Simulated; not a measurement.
# V4Te4, PBE: a self-consistent calculation at fixed positions

Program: an electronic-structure code (development build), plane waves with its own PAW datasets. The cell is strained, with displaced atoms. It was generated, and needn't be a real material.

## Input

Lengths are in Å, energies in eV and positions fractional. Keys for the starting density, mixing and convergence are left out.

```yaml
crystal:
  lattice:
    - [5.737644, 3.318141, 0.01117]
    - [-1.935098, 3.357199, -0.035812]
    - [1.937779, 3.294484, 6.010172]
  atoms:
    - { symbol: V, position: [0.987032, 0.990149, 0.062226], spin: 2, spin_axis: [1.0, 0.0, 0.0] }
    - { symbol: V, position: [0.52641, 0.499607, 0.985988], spin: 2, spin_axis: [-0.5, 0.86602, 0.0] }
    - { symbol: V, position: [0.282432, 0.257607, 0.485493], spin: 2, spin_axis: [-0.49999, -0.86603, 0.0] }
    - { symbol: V, position: [0.736094, 0.725258, 0.530507], spin: 2, spin_axis: [1.0, 1.0e-05, 0.0] }
    - { symbol: Te, position: [0.080786, 0.400951, 0.180009] }
    - { symbol: Te, position: [0.504685, 0.914482, 0.228502] }
    - { symbol: Te, position: [0.47555, 0.139317, 0.760114] }
    - { symbol: Te, position: [0.969559, 0.60189, 0.767928] }
kpoints:
  mp_grid: { grid: [3, 5, 3], shift: [0.5, 0.0, 0.5] }
magnetization:
  noncollinear: true
  spin_orbit: false
scf:
  occupations: { method: fermi_dirac }
hamiltonian:
  pseudopotentials: { kind: paw }
  xc: pbe
basis:
  ecutwfc: 420
```

## Result

- Free energy: -39566.7570 eV per cell, -4945.8446 eV per atom (its zero depends on the PAW datasets)
- Energy extrapolated to zero smearing: -39566.6602 eV per cell
- Valence electrons: 116
- k-points at the start of the run: 23
- Spin: spinor wavefunctions
- Total spin moment of the cell: about (-2.2, 1.6, 0.0) μB

Electrons near each atom are the smooth valence density's integral over a sphere (radii in Å: V 1.40, Te 1.40). The spheres may overlap, only waves up to 11 Å⁻¹ are summed, and the values aren't ionic charges. The spin moments are the program's own, under a smooth weight round each atom that overlaps its neighbours', so an atom can show some of a neighbour's spin and they needn't add up to the total.

| Atom | Electrons | Spin moment (x, y, z), μB |
|---|---|---|
| V 1 | 12.75 | -1.42, 0.63, 0.00 |
| V 2 | 12.76 | -0.08, 1.44, 0.00 |
| V 3 | 12.24 | -1.86, -0.27, 0.00 |
| V 4 | 12.18 | 1.55, -0.54, 0.00 |
| Te 5 | 14.63 | -0.05, 0.03, 0.00 |
| Te 6 | 14.50 | -0.02, 0.02, 0.00 |
| Te 7 | 14.47 | 0.02, 0.01, 0.00 |
| Te 8 | 14.33 | 0.01, 0.01, 0.00 |

Long-wave Fourier components of the smooth valence density, as the integral over the cell of the density times exp(-iG·r), in electrons:

| h k l | d, Å | Re | Im |
|---|---|---|---|
| 0 0 1 | 6.022 | 9.50 | -0.93 |
| 1 0 1 | 5.815 | -2.62 | -2.63 |
| 1 0 0 | 5.798 | -4.97 | -2.67 |
| 0 1 0 | 3.708 | -3.26 | -2.23 |
| 0 1 1 | 3.669 | -2.68 | -8.77 |
| 1 0 2 | 3.439 | 0.69 | -7.24 |
| 1 0 -1 | 3.429 | 12.2 | 2.55 |
| 1 1 1 | 3.347 | 11.5 | -2.90 |
| 1 -1 0 | 3.343 | 10.7 | -4.98 |
| 2 0 1 | 3.314 | 25.1 | -6.23 |
| 0 0 2 | 3.011 | -3.47 | -12.7 |
| 1 -1 1 | 2.945 | 23.2 | 2.29 |
| 1 1 0 | 2.943 | -32.0 | 4.48 |
| 1 1 2 | 2.908 | 23.2 | -1.60 |

This state isn't known to be the ground state.
